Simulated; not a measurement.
# NiZn, a composed functional: a self-consistent calculation at fixed positions

Program: an electronic-structure code (development build), plane waves with its own PAW datasets. The cell matches entry 1523806 of the Crystallography Open Database, at 1.044 times its volume per atom.

## Input

Lengths are in Å, energies in eV and positions fractional. Keys for the starting density, mixing and convergence are left out.

```yaml
crystal:
  lattice:
    - [2.95021326, 0.0, 0.0]
    - [0.0, 2.95021326, 0.0]
    - [0.0, 0.0, 2.95021326]
  atoms:
    - { symbol: Ni, position: [0.0, 0.0, 0.0], spin: 2.0 }
    - { symbol: Zn, position: [0.5, 0.5, 0.5] }
kpoints:
  mp_grid: { grid: [6, 6, 6], shift: [0, 0, 0] }
magnetization:
  spin_polarized: true
scf:
  occupations: { method: fermi_dirac }
hamiltonian:
  pseudopotentials: { kind: paw }
  xc:
    exchange: pbe
    correlation: pbe
    exx: { coeff: 0.107, omega: 0.253 }
basis:
  ecutwfc: 420
```

## Result

- Free energy: -9158.2302 eV per cell, -4579.1151 eV per atom (its zero depends on the PAW datasets)
- Energy extrapolated to zero smearing: -9158.2168 eV per cell
- Valence electrons: 30
- k-points at the start of the run: 20
- Spin: collinear
- Total spin moment of the cell: about 0.3 μB

Electrons near each atom are the smooth valence density's integral over a sphere (radii in Å: Ni 1.38, Zn 1.40). The spheres may overlap, only waves up to 11 Å⁻¹ are summed, and the values aren't ionic charges. The spin moments are the program's own, from other spheres that don't overlap.

| Atom | Electrons | Spin moment, μB |
|---|---|---|
| Ni 1 | 17.78 | 0.29 |
| Zn 2 | 11.63 | -0.01 |

Long-wave Fourier components of the smooth valence density, as its integral over the cell times exp(-iG·r), in electrons:

| h k l | d, Å | Re | Im |
|---|---|---|---|
| 0 0 1 | 2.950 | 5.17 | 0.00 |
| 0 1 0 | 2.950 | 5.17 | 0.00 |
| 1 0 0 | 2.950 | 5.17 | 0.00 |
| 0 1 1 | 2.086 | 17.4 | 0.00 |
| 0 1 -1 | 2.086 | 17.4 | 0.00 |
| 1 0 1 | 2.086 | 17.4 | 0.00 |
| 1 0 -1 | 2.086 | 17.4 | 0.00 |
| 1 1 0 | 2.086 | 17.4 | 0.00 |
| 1 -1 0 | 2.086 | 17.4 | 0.00 |
| 1 1 1 | 1.703 | 3.54 | 0.00 |
| 1 1 -1 | 1.703 | 3.54 | 0.00 |
| 1 -1 1 | 1.703 | 3.54 | 0.00 |
| 1 -1 -1 | 1.703 | 3.54 | 0.00 |
| 0 0 2 | 1.475 | 12.5 | 0.00 |

This state isn't known to be the ground state.
